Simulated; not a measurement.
# Ge2As6, a composed functional: a self-consistent calculation at fixed positions

Program: an electronic-structure code (development build), plane waves with its own PAW datasets. The cell is a known structure type with other elements put in, at an estimated volume, with no exact symmetry. It was generated, and needn't be a real material.

## Input

Lengths are in Å, energies in eV and positions fractional. Keys for the starting density, mixing and convergence are left out.

```yaml
crystal:
  lattice:
    - [3.84493015, 2.16394408, 3.61488397]
    - [-3.68352556, 2.20816378, 3.41584812]
    - [0.11899697, -4.46111981, 3.5700836]
  atoms:
    - { symbol: Ge, position: [0.248979, 0.277994, 0.240858] }
    - { symbol: Ge, position: [0.70907, 0.667893, 0.701182] }
    - { symbol: As, position: [0.815983, 0.254457, 0.812116] }
    - { symbol: As, position: [0.83135, 0.853294, 0.262532] }
    - { symbol: As, position: [0.251296, 0.781788, 0.776763] }
    - { symbol: As, position: [0.246424, 0.74027, 0.226271] }
    - { symbol: As, position: [0.773644, 0.188321, 0.187712] }
    - { symbol: As, position: [0.177691, 0.265086, 0.74851] }
kpoints:
  mp_grid: { grid: [3, 4, 3], shift: [0.0, 0.5, 0.0] }
magnetization:
  spin_polarized: false
scf:
  occupations: { method: fermi_dirac, width: 0.149 }
  lower_state_search: "off"
hamiltonian:
  pseudopotentials: { kind: paw }
  xc: { exchange: r2scan, correlation: pbe }
basis:
  ecutwfc: 500
```

## Result

- Free energy: -37782.3432 eV per cell, -4722.7929 eV per atom (its zero depends on the PAW datasets)
- Energy extrapolated to zero smearing: -37782.2687 eV per cell
- Valence electrons: 118
- k-points at the start of the run: 18
- Spin: not polarised

Electrons near each atom are the smooth valence density's integral over a sphere (radii in Å: Ge 1.40, As 1.40). The spheres may overlap, only waves up to 11 Å⁻¹ are summed, and the values aren't ionic charges.

| Atom | Electrons |
|---|---|
| Ge 1 | 12.65 |
| Ge 2 | 12.76 |
| As 3 | 14.80 |
| As 4 | 14.93 |
| As 5 | 13.94 |
| As 6 | 14.08 |
| As 7 | 15.16 |
| As 8 | 14.36 |

Long-wave Fourier components of the smooth valence density, as its integral over the cell times exp(-iG·r), in electrons:

| h k l | d, Å | Re | Im |
|---|---|---|---|
| 0 0 1 | 5.671 | 10.0 | -0.58 |
| 1 0 0 | 5.644 | 16.6 | -1.97 |
| 0 1 0 | 5.456 | 4.89 | -3.31 |
| 1 0 1 | 4.237 | 3.27 | -0.63 |
| 1 1 0 | 4.109 | 10.7 | -2.87 |
| 0 1 1 | 4.035 | 4.84 | -21.9 |
| 0 1 -1 | 3.836 | 0.80 | 3.68 |
| 1 0 -1 | 3.799 | 2.51 | 1.13 |
| 1 -1 0 | 3.760 | -0.91 | 15.1 |
| 1 1 1 | 3.530 | 45.9 | -3.27 |
| 1 -1 1 | 3.189 | -9.81 | 1.52 |
| 1 1 -1 | 3.156 | -18.0 | 3.93 |
| 1 -1 -1 | 3.081 | -17.0 | 6.24 |
| 0 0 2 | 2.835 | -68.4 | -4.80 |

This state isn't known to be the ground state.
